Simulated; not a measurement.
# Pb2Ti2F6, PBEsol +U: a self-consistent calculation at fixed positions

Program: an electronic-structure code (development build), plane waves with its own PAW datasets. The cell is a known structure type with other elements put in, at an estimated volume. It was generated, and needn't be a real material.

## Input

Lengths are in Å, energies in eV and positions fractional. Keys for the starting density, mixing and convergence are left out.

```yaml
crystal:
  lattice:
    - [8.368464, 0.0, 0.0]
    - [0.0, 4.184232, 0.0]
    - [0.0, 0.0, 4.184232]
  atoms:
    - { symbol: Pb, position: [0.0, 0.0, 0.0] }
    - { symbol: Pb, position: [0.5, 0.0, 0.0] }
    - { symbol: Ti, position: [0.25, 0.5, 0.5], spin: 1.0 }
    - { symbol: Ti, position: [0.75, 0.5, 0.5], spin: 1.0 }
    - { symbol: F, position: [0.0, 0.5, 0.5] }
    - { symbol: F, position: [0.5, 0.5, 0.5] }
    - { symbol: F, position: [0.25, 0.0, 0.5] }
    - { symbol: F, position: [0.75, 0.0, 0.5] }
    - { symbol: F, position: [0.25, 0.5, 0.0] }
    - { symbol: F, position: [0.75, 0.5, 0.0] }
kpoints:
  mp_grid: { grid: [2, 4, 4], shift: [0.0, 0.0, 0.0] }
magnetization:
  spin_polarized: true
scf:
  occupations: { method: cold, width: 0.1325 }
hamiltonian:
  pseudopotentials: { kind: paw }
  xc: pbesol
  hubbard:
    projectors: all-electron-ortho-atomic
    sites: [{ species: Ti, l: d, u_eff: 6.2 }]
    double_counting: amf
basis:
  ecutwfc: 420
```

## Result

- Free energy: -33270.3239 eV per cell, -3327.0324 eV per atom (its zero depends on the PAW datasets)
- Energy extrapolated to zero smearing: -33270.3200 eV per cell
- Valence electrons: 94
- k-points at the start of the run: 20 (the crystal's symmetry wasn't imposed)
- Spin: collinear
- Total spin moment of the cell: about 0.6 μB

Electrons near each atom are the smooth valence density's integral over a sphere (radii in Å: Pb 1.40, Ti 1.40, F 0.96). The spheres may overlap, only waves up to 11 Å⁻¹ are summed, and the values aren't ionic charges. The spin moments are the program's own, from other spheres that don't overlap.

| Atom | Electrons | Spin moment, μB |
|---|---|---|
| Pb 1 | 11.79 | 0.09 |
| Pb 2 | 11.79 | 0.09 |
| Ti 3 | 11.19 | 0.00 |
| Ti 4 | 11.19 | 0.00 |
| F 5 | 6.71 | -0.01 |
| F 6 | 6.71 | -0.01 |
| F 7 | 6.71 | 0.02 |
| F 8 | 6.71 | 0.02 |
| F 9 | 6.71 | 0.02 |
| F 10 | 6.71 | 0.02 |

Long-wave Fourier components of the smooth valence density, as its integral over the cell times exp(-iG·r), in electrons:

| h k l | d, Å | Re | Im |
|---|---|---|---|
| 0 0 1 | 4.184 | -10.9 | 0.00 |
| 0 1 0 | 4.184 | -11.0 | 0.00 |
| 2 0 0 | 4.184 | -10.9 | 0.00 |
| 1 1 0 | 3.743 | 0.00 | -0.06 |
| 1 -1 0 | 3.743 | 0.00 | 0.06 |
| 0 1 1 | 2.959 | 18.4 | 0.00 |
| 0 1 -1 | 2.959 | 18.4 | 0.00 |
| 2 0 1 | 2.959 | 18.5 | 0.00 |
| 2 0 -1 | 2.959 | 18.2 | 0.00 |
| 2 1 0 | 2.959 | 18.4 | 0.00 |
| 2 -1 0 | 2.959 | 18.4 | 0.00 |
| 1 1 1 | 2.789 | 0.00 | 0.15 |
| 1 1 -1 | 2.789 | 0.00 | -0.09 |
| 1 -1 1 | 2.789 | 0.00 | -0.15 |

This state isn't known to be the ground state.
